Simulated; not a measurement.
# La4Se8Ge2, PBE: a self-consistent calculation at fixed positions

Program: an electronic-structure code (development build), plane waves with its own PAW datasets. The cell is a known structure type with other elements put in, then strained and with its atoms displaced. It was generated, and needn't be a real material.

## Input

Lengths are in Å, energies in eV and positions fractional. Keys for the starting density, mixing and convergence are left out.

```yaml
crystal:
  lattice:
    - [6.883004, 0.000601, 0.006335]
    - [0.000609, 7.02805, 0.010149]
    - [-2.574771, 0.011259, 7.963529]
  atoms:
    - { symbol: La, position: [0.721671, 0.263799, 0.057397] }
    - { symbol: La, position: [0.282105, 0.727003, 0.936058] }
    - { symbol: La, position: [0.773489, 0.192472, 0.557138] }
    - { symbol: La, position: [0.258841, 0.716841, 0.448024] }
    - { symbol: Se, position: [0.080476, 0.279065, 0.369878] }
    - { symbol: Se, position: [0.92587, 0.789566, 0.630902] }
    - { symbol: Se, position: [0.102767, 0.262184, 0.914615] }
    - { symbol: Se, position: [0.92392, 0.79026, 0.090435] }
    - { symbol: Se, position: [0.516168, 0.508071, 0.256321] }
    - { symbol: Se, position: [0.47769, 0.995669, 0.719814] }
    - { symbol: Ge, position: [0.273635, 0.235227, 0.239586] }
    - { symbol: Ge, position: [0.710781, 0.732194, 0.793539] }
    - { symbol: Se, position: [0.472863, 0.992925, 0.227688] }
    - { symbol: Se, position: [0.530367, 0.498223, 0.748387] }
kpoints:
  mp_grid: { grid: [3, 3, 3], shift: [0.0, 0.5, 0.0] }
magnetization:
  spin_polarized: false
scf:
  occupations: { method: fermi_dirac }
  lower_state_search: "off"
hamiltonian:
  pseudopotentials: { kind: paw }
  xc: pbe
basis:
  ecutwfc: 420
```

## Result

- Free energy: -77356.0269 eV per cell, -5525.4305 eV per atom (its zero depends on the PAW datasets)
- Energy extrapolated to zero smearing: -77355.8521 eV per cell
- Valence electrons: 200
- k-points at the start of the run: 14
- Spin: not polarised

Electrons near each atom are the smooth valence density's integral over a sphere (radii in Å: La 1.40, Se 1.40, Ge 1.40). The spheres may overlap, only waves up to 11 Å⁻¹ are summed, and the values aren't ionic charges.

| Atom | Electrons |
|---|---|
| La 1 | 8.18 |
| La 2 | 8.19 |
| La 3 | 8.17 |
| La 4 | 8.19 |
| Se 5 | 15.51 |
| Se 6 | 15.16 |
| Se 7 | 14.97 |
| Se 8 | 15.01 |
| Se 9 | 15.07 |
| Se 10 | 15.11 |
| Ge 11 | 13.69 |
| Ge 12 | 13.61 |
| Se 13 | 15.23 |
| Se 14 | 15.49 |

Long-wave Fourier components of the smooth valence density, as its integral over the cell times exp(-iG·r), in electrons:

| h k l | d, Å | Re | Im |
|---|---|---|---|
| 0 0 1 | 7.966 | 7.84 | -0.29 |
| 0 1 0 | 7.028 | 2.59 | 1.38 |
| 1 0 0 | 6.551 | -14.6 | -3.15 |
| 1 0 -1 | 6.052 | 27.2 | 2.31 |
| 0 1 1 | 5.278 | -30.2 | 2.21 |
| 0 1 -1 | 5.263 | 27.1 | 0.74 |
| 1 1 0 | 4.795 | -18.5 | -4.41 |
| 1 -1 0 | 4.790 | 26.5 | 1.87 |
| 1 -1 -1 | 4.589 | 7.50 | -6.15 |
| 1 1 -1 | 4.583 | -5.57 | -5.11 |
| 1 0 1 | 4.436 | -23.9 | -0.03 |
| 1 0 -2 | 3.990 | 28.7 | -3.22 |
| 0 0 2 | 3.983 | -42.5 | -3.50 |
| 1 1 1 | 3.755 | -5.96 | 0.28 |

This state isn't known to be the ground state.
